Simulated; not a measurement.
# SrO6B2Sn, BLYP: a self-consistent calculation at fixed positions

Program: an electronic-structure code (development build), plane waves with its own PAW datasets. The cell is disordered. It was generated, and needn't be a real material.

## Input

Lengths are in Å, energies in eV and positions fractional. Keys for the starting density, mixing and convergence are left out.

```yaml
crystal:
  lattice:
    - [6.097224, 0.482448, 0.079498]
    - [-0.097611, 5.212807, -0.239621]
    - [-0.304721, 1.20062, 4.02987]
  atoms:
    - { symbol: Sr, position: [0.782976, 0.925802, 0.566122] }
    - { symbol: O, position: [0.273697, 0.418636, 0.460956] }
    - { symbol: O, position: [0.256478, 0.455148, 0.887523] }
    - { symbol: O, position: [0.09382, 0.253504, 0.212187] }
    - { symbol: O, position: [0.042037, 0.67339, 0.140307] }
    - { symbol: O, position: [0.220052, 0.905759, 0.294866] }
    - { symbol: O, position: [0.834313, 0.262104, 0.965544] }
    - { symbol: B, position: [0.966834, 0.417155, 0.552932] }
    - { symbol: B, position: [0.362474, 0.080732, 0.79697] }
    - { symbol: Sn, position: [0.581997, 0.521394, 0.175596] }
kpoints:
  mp_grid: { grid: [3, 4, 5], shift: [0.0, 0.0, 0.0] }
magnetization:
  spin_polarized: false
scf:
  occupations: { method: tetrahedron }
  lower_state_search: "off"
hamiltonian:
  pseudopotentials: { kind: paw }
  xc: blyp
basis:
  ecutwfc: 420
```

## Result

- Free energy: -13303.5517 eV per cell, -1330.3552 eV per atom (its zero depends on the PAW datasets)
- Valence electrons: 66
- k-points at the start of the run: 31
- Spin: not polarised

Electrons near each atom are the smooth valence density's integral over a sphere (radii in Å: Sr 1.40, O 0.95, B 1.15, Sn 1.40). The spheres may overlap, only waves up to 11 Å⁻¹ are summed, and the values aren't ionic charges.

| Atom | Electrons |
|---|---|
| Sr 1 | 8.07 |
| O 2 | 5.49 |
| O 3 | 5.40 |
| O 4 | 5.35 |
| O 5 | 5.38 |
| O 6 | 5.30 |
| O 7 | 5.49 |
| B 8 | 2.28 |
| B 9 | 2.05 |
| Sn 10 | 12.15 |

Long-wave Fourier components of the smooth valence density, as its integral over the cell times exp(-iG·r), in electrons:

| h k l | d, Å | Re | Im |
|---|---|---|---|
| 1 0 0 | 6.097 | 4.85 | -3.98 |
| 0 1 0 | 5.052 | -12.9 | -4.28 |
| 0 0 1 | 4.085 | 4.65 | -14.6 |
| 1 1 0 | 4.032 | 4.23 | 2.07 |
| 1 -1 0 | 3.762 | 7.82 | 6.45 |
| 0 1 1 | 3.642 | -5.70 | 3.36 |
| 1 0 -1 | 3.481 | 4.24 | 2.14 |
| 1 0 1 | 3.313 | -3.64 | 0.79 |
| 1 1 1 | 3.131 | -3.38 | -13.5 |
| 1 -1 -1 | 3.122 | 3.88 | 1.67 |
| 2 0 0 | 3.049 | -8.56 | -5.43 |
| 0 1 -1 | 2.853 | -10.9 | -8.73 |
| 2 1 0 | 2.696 | -1.10 | 9.42 |
| 1 1 -1 | 2.664 | 15.0 | 0.70 |

This state isn't known to be the ground state.
